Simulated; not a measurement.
# Sb2V, PBE: a self-consistent calculation at fixed positions

Program: an electronic-structure code (development build), plane waves with its own PAW datasets. The cell is a known structure type with other elements put in, then strained and with its atoms displaced. It was generated, and needn't be a real material.

## Input

Lengths are in Å, energies in eV and positions fractional. Keys for the starting density, mixing and convergence are left out.

```yaml
crystal:
  lattice:
    - [1.62042, 2.798586, -0.001986]
    - [1.624555, -2.800973, 0.001793]
    - [0.000454, 0.005117, -7.600814]
  atoms:
    - { symbol: Sb, position: [0.463741, 0.997249, 0.66171] }
    - { symbol: Sb, position: [0.005845, 0.473806, 0.340412] }
    - { symbol: V, position: [0.013101, 0.996034, 0.01054] }
kpoints:
  mp_grid: { grid: [6, 6, 3], shift: [0.0, 0.0, 0.0] }
magnetization:
  spin_polarized: false
scf:
  occupations: { method: fermi_dirac }
  lower_state_search: "off"
hamiltonian:
  pseudopotentials: { kind: paw }
  xc: pbe
basis:
  ecutwfc: 420
```

## Result

- Free energy: -15879.1378 eV per cell, -5293.0459 eV per atom (its zero depends on the PAW datasets)
- Energy extrapolated to zero smearing: -15879.0611 eV per cell
- Valence electrons: 43
- k-points at the start of the run: 56
- Spin: not polarised

Electrons near each atom are the smooth valence density's integral over a sphere (radii in Å: Sb 1.40, V 1.40). The spheres may overlap, only waves up to 11 Å⁻¹ are summed, and the values aren't ionic charges.

| Atom | Electrons |
|---|---|
| Sb 1 | 13.10 |
| Sb 2 | 13.12 |
| V 3 | 11.68 |

Long-wave Fourier components of the smooth valence density, as its integral over the cell times exp(-iG·r), in electrons:

| h k l | d, Å | Re | Im |
|---|---|---|---|
| 0 0 1 | 7.601 | -2.48 | -0.70 |
| 0 0 2 | 3.800 | 0.46 | -1.16 |
| 0 1 0 | 2.809 | 7.96 | -1.03 |
| 1 0 0 | 2.806 | 8.04 | -2.85 |
| 1 -1 0 | 2.800 | -8.55 | -0.92 |
| 0 1 -1 | 2.636 | 8.66 | -12.0 |
| 0 1 1 | 2.635 | 6.27 | 13.6 |
| 1 0 1 | 2.633 | 8.45 | -13.2 |
| 1 0 -1 | 2.631 | 5.98 | 14.1 |
| 1 -1 1 | 2.628 | 18.2 | -1.32 |
| 1 -1 -1 | 2.626 | 12.9 | -0.24 |
| 0 0 3 | 2.534 | 22.1 | -1.74 |
| 0 1 -2 | 2.260 | 5.09 | 13.5 |
| 0 1 2 | 2.259 | 7.33 | -12.3 |

This state isn't known to be the ground state.
